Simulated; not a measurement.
# RbZn4Sb3, r2SCAN: a self-consistent calculation at fixed positions

Program: an electronic-structure code (development build), plane waves with its own PAW datasets. The cell is a known structure type with other elements put in, then strained and with its atoms displaced. It was generated, and needn't be a real material.

## Input

Lengths are in Å, energies in eV and positions fractional. Keys for the starting density, mixing and convergence are left out.

```yaml
crystal:
  lattice:
    - [4.25606, 0.064325, -0.001446]
    - [0.064325, 4.264756, 0.047712]
    - [-0.003657, 0.120692, 10.974901]
  atoms:
    - { symbol: Rb, position: [0.997185, 0.992326, 0.496807] }
    - { symbol: Zn, position: [0.006898, 0.489007, 0.158432] }
    - { symbol: Zn, position: [0.496138, 0.005897, 0.155663] }
    - { symbol: Zn, position: [0.997369, 0.499005, 0.842625] }
    - { symbol: Zn, position: [0.489544, 0.999355, 0.842192] }
    - { symbol: Sb, position: [0.510438, 0.491075, 0.28367] }
    - { symbol: Sb, position: [0.493287, 0.493174, 0.71117] }
    - { symbol: Sb, position: [0.007987, 0.994823, 0.001178] }
kpoints:
  mp_grid: { grid: [4, 4, 2], shift: [0.0, 0.0, 0.5] }
magnetization:
  spin_polarized: false
scf:
  occupations: { method: fermi_dirac, width: 0.0232 }
hamiltonian:
  pseudopotentials: { kind: paw }
  xc: r2scan
basis:
  ecutwfc: 500
```

## Result

- Free energy: -36079.1956 eV per cell, -4509.8995 eV per atom (its zero depends on the PAW datasets)
- Energy extrapolated to zero smearing: -36079.1939 eV per cell
- Valence electrons: 102
- k-points at the start of the run: 16
- Spin: not polarised

Electrons near each atom are the smooth valence density's integral over a sphere (radii in Å: Rb 1.40, Zn 1.40, Sb 1.40). The spheres may overlap, only waves up to 11 Å⁻¹ are summed, and the values aren't ionic charges.

| Atom | Electrons |
|---|---|
| Rb 1 | 7.47 |
| Zn 2 | 11.38 |
| Zn 3 | 11.37 |
| Zn 4 | 11.33 |
| Zn 5 | 11.33 |
| Sb 6 | 13.42 |
| Sb 7 | 13.38 |
| Sb 8 | 13.35 |

Long-wave Fourier components of the smooth valence density, as its integral over the cell times exp(-iG·r), in electrons:

| h k l | d, Å | Re | Im |
|---|---|---|---|
| 0 0 1 | 10.973 | 25.0 | -0.33 |
| 0 0 2 | 5.486 | -20.0 | -0.70 |
| 0 1 0 | 4.263 | -5.60 | -1.54 |
| 1 0 0 | 4.255 | -5.60 | -1.35 |
| 0 1 1 | 4.003 | 9.49 | -0.26 |
| 1 0 -1 | 3.968 | 9.18 | -1.10 |
| 1 0 1 | 3.965 | 11.2 | -1.50 |
| 0 1 -1 | 3.944 | 11.4 | -0.22 |
| 0 0 3 | 3.658 | -18.2 | -0.10 |
| 0 1 2 | 3.403 | 31.7 | 2.28 |
| 1 0 -2 | 3.364 | 32.3 | -0.99 |
| 1 0 2 | 3.360 | 31.1 | 0.57 |
| 0 1 -2 | 3.330 | 32.7 | 1.34 |
| 1 1 0 | 3.058 | -2.56 | -0.09 |

This state isn't known to be the ground state.
